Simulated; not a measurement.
# Pr2Lu2Se6S, r2SCAN: a self-consistent calculation at fixed positions

Program: an electronic-structure code (development build), plane waves with its own PAW datasets. The cell is a crystal's, with a point defect. It was generated, and needn't be a real material.

## Input

Lengths are in Å, energies in eV and positions fractional. Keys for the starting density, mixing and convergence are left out.

```yaml
crystal:
  lattice:
    - [4.174352, 0.045862, -0.00108]
    - [2.012771, -6.551286, -0.199353]
    - [0.00266, -0.30183, -9.604254]
  atoms:
    - { symbol: Pr, position: [0.744519, 0.514743, 0.747296], spin: 2.0 }
    - { symbol: Pr, position: [0.211354, 0.496961, 0.261802], spin: 2.0 }
    - { symbol: Lu, position: [0.94565, 0.017732, 0.000474] }
    - { symbol: Lu, position: [0.005307, 0.994818, 0.503548] }
    - { symbol: Se, position: [0.327398, 0.284257, 0.911543] }
    - { symbol: Se, position: [0.652258, 0.701139, 0.444403] }
    - { symbol: Se, position: [0.671622, 0.676526, 0.068836] }
    - { symbol: Se, position: [0.406649, 0.281759, 0.572265] }
    - { symbol: Se, position: [0.068876, 0.851708, 0.741318] }
    - { symbol: Se, position: [0.911229, 0.192059, 0.230989] }
    - { symbol: S, position: [0.42878, 0.032338, 0.319644] }
kpoints:
  mp_grid: { grid: [5, 3, 2], shift: [0.0, 0.5, 0.0] }
magnetization:
  spin_polarized: true
scf:
  occupations: { method: fermi_dirac }
hamiltonian:
  pseudopotentials: { kind: paw }
  xc: r2scan
total_charge: -2
basis:
  ecutwfc: 500
```

## Result

- Free energy: -77152.0769 eV per cell, -7013.8252 eV per atom (its zero depends on the PAW datasets)
- Energy extrapolated to zero smearing: -77151.9473 eV per cell
- Valence electrons: 180
- k-points at the start of the run: 16
- Spin: collinear
- Total spin moment of the cell: about 5.2 μB

Electrons near each atom are the smooth valence density's integral over a sphere (radii in Å: Pr 1.40, Lu 1.40, Se 1.40, S 1.32). The spheres may overlap, only waves up to 11 Å⁻¹ are summed, and the values aren't ionic charges. The spin moments are the program's own, from other spheres that don't overlap.

| Atom | Electrons | Spin moment, μB |
|---|---|---|
| Pr 1 | 10.56 | 2.42 |
| Pr 2 | 10.61 | 2.35 |
| Lu 3 | 22.91 | 0.02 |
| Lu 4 | 23.14 | 0.01 |
| Se 5 | 15.24 | -0.01 |
| Se 6 | 15.31 | -0.01 |
| Se 7 | 15.21 | -0.02 |
| Se 8 | 15.23 | -0.01 |
| Se 9 | 15.41 | -0.01 |
| Se 10 | 15.56 | -0.01 |
| S 11 | 5.69 | 0.01 |

Long-wave Fourier components of the smooth valence density, as its integral over the cell times exp(-iG·r), in electrons:

| h k l | d, Å | Re | Im |
|---|---|---|---|
| 0 0 1 | 9.591 | -3.70 | -1.27 |
| 0 1 0 | 6.564 | 25.9 | -5.59 |
| 0 1 1 | 5.579 | -6.04 | -4.36 |
| 0 1 -1 | 5.267 | 0.26 | -6.31 |
| 0 0 2 | 4.795 | 28.2 | -1.58 |
| 1 0 0 | 4.003 | 28.7 | 9.24 |
| 0 1 2 | 3.991 | 32.1 | 3.71 |
| 1 1 0 | 3.952 | 24.2 | 1.24 |
| 0 1 -2 | 3.763 | 28.7 | 2.71 |
| 1 0 -1 | 3.717 | -6.29 | 7.07 |
| 1 1 1 | 3.680 | -18.4 | 4.23 |
| 1 0 1 | 3.672 | 19.2 | 5.85 |
| 1 1 -1 | 3.628 | 14.9 | -4.86 |
| 0 2 0 | 3.282 | 1.53 | -8.12 |

This state isn't known to be the ground state. An open f shell has many self-consistent states, and a run often ends in a higher one.
